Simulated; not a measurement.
# NaSe, a composed functional: a self-consistent calculation at fixed positions

Program: an electronic-structure code (development build), plane waves with its own PAW datasets. The cell is a known structure type with other elements put in, then strained and with its atoms displaced. It was generated, and needn't be a real material.

## Input

Lengths are in Å, energies in eV and positions fractional. Keys for the starting density, mixing and convergence are left out.

```yaml
crystal:
  lattice:
    - [0.00553, 2.862688, 2.872749]
    - [2.766299, 0.042272, 2.836008]
    - [2.797744, 2.857391, 0.010827]
  atoms:
    - { symbol: Na, position: [0.022547, 0.992802, 0.990549] }
    - { symbol: Se, position: [0.172385, 0.2926, 0.27749] }
kpoints:
  mp_grid: { grid: [6, 6, 6], shift: [0.5, 0.5, 0.0] }
magnetization:
  spin_polarized: false
scf:
  occupations: { method: fermi_dirac }
  lower_state_search: "off"
hamiltonian:
  pseudopotentials: { kind: paw }
  xc:
    exchange: { pbe: { weight: 1.0, kappa: 0.766, mu: 0.1697 } }
    correlation: lda
basis:
  ecutwfc: 420
```

## Result

- Free energy: -6971.8328 eV per cell, -3485.9164 eV per atom (its zero depends on the PAW datasets)
- Energy extrapolated to zero smearing: -6971.7788 eV per cell
- Valence electrons: 25
- k-points at the start of the run: 108
- Spin: not polarised

Electrons near each atom are the smooth valence density's integral over a sphere (radii in Å: Na 1.40, Se 1.40). The spheres may overlap, only waves up to 11 Å⁻¹ are summed, and the values aren't ionic charges.

| Atom | Electrons |
|---|---|
| Na 1 | 8.88 |
| Se 2 | 15.00 |

Long-wave Fourier components of the smooth valence density, as its integral over the cell times exp(-iG·r), in electrons:

| h k l | d, Å | Re | Im |
|---|---|---|---|
| 1 1 1 | 3.280 | 6.32 | 11.3 |
| 1 0 0 | 3.272 | 12.2 | -11.2 |
| 0 0 1 | 3.265 | 4.86 | -10.9 |
| 0 1 0 | 3.216 | 3.78 | -10.7 |
| 1 1 0 | 2.849 | -3.79 | -2.92 |
| 1 0 1 | 2.838 | -3.50 | -3.79 |
| 0 1 1 | 2.779 | -2.95 | 5.09 |
| 2 1 1 | 2.028 | 12.1 | 3.07 |
| 1 1 2 | 1.999 | 13.0 | -0.85 |
| 1 0 -1 | 1.999 | 11.4 | 3.72 |
| 0 1 -1 | 1.994 | 13.0 | -0.81 |
| 1 2 1 | 1.980 | 12.8 | -1.65 |
| 1 -1 0 | 1.973 | 10.8 | 4.31 |
| 2 1 0 | 1.724 | 0.21 | 3.94 |

This state isn't known to be the ground state.
